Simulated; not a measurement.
# Zn16O15N, r2SCAN: a self-consistent calculation at fixed positions

Program: an electronic-structure code (development build), plane waves with its own PAW datasets. The cell is a crystal's, with a point defect. It was generated, and needn't be a real material.

## Input

Lengths are in Å, energies in eV and positions fractional. Keys for the starting density, mixing and convergence are left out.

```yaml
crystal:
  lattice:
    - [4.901869, 2.906331, -0.072397]
    - [-3.23774, 5.7604, 0.077735]
    - [-0.178092, 0.040851, 10.534427]
  atoms:
    - { symbol: Zn, position: [0.172752, 0.243106, 0.003675] }
    - { symbol: Zn, position: [0.165625, 0.243465, 0.496662] }
    - { symbol: Zn, position: [0.169673, 0.747307, 0.999626] }
    - { symbol: Zn, position: [0.163156, 0.748865, 0.492819] }
    - { symbol: Zn, position: [0.668428, 0.003107, 0.99787] }
    - { symbol: Zn, position: [0.673913, 0.995555, 0.495505] }
    - { symbol: Zn, position: [0.670765, 0.499479, 0.996452] }
    - { symbol: Zn, position: [0.664682, 0.496281, 0.499926] }
    - { symbol: Zn, position: [0.344686, 0.498803, 0.246837] }
    - { symbol: Zn, position: [0.333871, 0.516159, 0.746075] }
    - { symbol: Zn, position: [0.331632, 0.998599, 0.251813] }
    - { symbol: Zn, position: [0.331348, 0.002998, 0.74091] }
    - { symbol: Zn, position: [0.837607, 0.257356, 0.244874] }
    - { symbol: Zn, position: [0.823561, 0.245122, 0.74963] }
    - { symbol: Zn, position: [0.82971, 0.743828, 0.244648] }
    - { symbol: Zn, position: [0.84634, 0.748683, 0.749377] }
    - { symbol: O, position: [0.161364, 0.256213, 0.185501] }
    - { symbol: O, position: [0.162814, 0.246772, 0.684046] }
    - { symbol: O, position: [0.166445, 0.747916, 0.191817] }
    - { symbol: O, position: [0.165897, 0.732863, 0.688436] }
    - { symbol: O, position: [0.658047, 0.000456, 0.1884] }
    - { symbol: O, position: [0.678776, 0.991325, 0.69464] }
    - { symbol: O, position: [0.66231, 0.503228, 0.190251] }
    - { symbol: O, position: [0.660489, 0.512616, 0.688635] }
    - { symbol: O, position: [0.335462, 0.499466, 0.447451] }
    - { symbol: O, position: [0.323578, 0.509207, 0.934684] }
    - { symbol: O, position: [0.339775, 0.99474, 0.440553] }
    - { symbol: O, position: [0.339013, 0.998279, 0.941325] }
    - { symbol: O, position: [0.827567, 0.254975, 0.438447] }
    - { symbol: O, position: [0.8298, 0.262154, 0.939039] }
    - { symbol: O, position: [0.838984, 0.744329, 0.444866] }
    - { symbol: "N", position: [0.839339, 0.7561, 0.937664] }
kpoints:
  mp_grid: { grid: [3, 3, 2], shift: [0.0, 0.5, 0.5] }
magnetization:
  spin_polarized: false
scf:
  occupations: { method: fermi_dirac }
  lower_state_search: "off"
hamiltonian:
  pseudopotentials: { kind: paw }
  xc: r2scan
basis:
  ecutwfc: 500
```

## Result

- Free energy: -62131.5070 eV per cell, -1941.6096 eV per atom (its zero depends on the PAW datasets)
- Energy extrapolated to zero smearing: -62131.4044 eV per cell
- Valence electrons: 287
- k-points at the start of the run: 9
- Spin: not polarised

Electrons near each atom are the smooth valence density's integral over a sphere (radii in Å: Zn 1.40, O 0.95, N 1.02). The spheres may overlap, only waves up to 11 Å⁻¹ are summed, and the values aren't ionic charges.

| Atom | Electrons |
|---|---|
| Zn 1 | 11.61 |
| Zn 2 | 11.63 |
| Zn 3 | 11.75 |
| Zn 4 | 11.77 |
| Zn 5 | 11.68 |
| Zn 6 | 11.58 |
| Zn 7 | 11.65 |
| Zn 8 | 11.77 |
| Zn 9 | 11.64 |
| Zn 10 | 11.96 |
| Zn 11 | 11.60 |
| Zn 12 | 11.45 |
| Zn 13 | 11.63 |
| Zn 14 | 11.52 |
| Zn 15 | 11.56 |
| Zn 16 | 11.89 |
| O 17 | 5.73 |
| O 18 | 5.70 |
| O 19 | 5.71 |
| O 20 | 5.77 |
| O 21 | 5.70 |
| O 22 | 5.71 |
| O 23 | 5.75 |
| O 24 | 5.71 |
| O 25 | 5.72 |
| O 26 | 5.70 |
| O 27 | 5.73 |
| O 28 | 5.70 |
| O 29 | 5.72 |
| O 30 | 5.72 |
| O 31 | 5.73 |
| N 32 | 4.79 |

Long-wave Fourier components of the smooth valence density, as its integral over the cell times exp(-iG·r), in electrons:

| h k l | d, Å | Re | Im |
|---|---|---|---|
| 0 0 1 | 10.530 | -1.31 | -0.61 |
| 0 1 0 | 6.605 | -1.44 | 1.22 |
| 1 0 0 | 5.696 | -0.34 | -0.42 |
| 0 1 1 | 5.657 | -1.49 | -1.10 |
| 0 1 -1 | 5.536 | 1.28 | -1.59 |
| 0 0 2 | 5.265 | -0.06 | -2.40 |
| 1 0 -1 | 5.065 | -0.27 | -0.61 |
| 1 0 1 | 4.957 | -0.58 | 0.61 |
| 1 1 0 | 4.365 | 2.51 | -0.71 |
| 1 -1 0 | 4.264 | -1.92 | -0.64 |
| 0 1 2 | 4.166 | 0.79 | -1.45 |
| 0 1 -2 | 4.069 | 1.35 | -2.88 |
| 1 1 -1 | 4.037 | 3.05 | -2.04 |
| 1 1 1 | 4.026 | -2.37 | 1.79 |

This state isn't known to be the ground state.
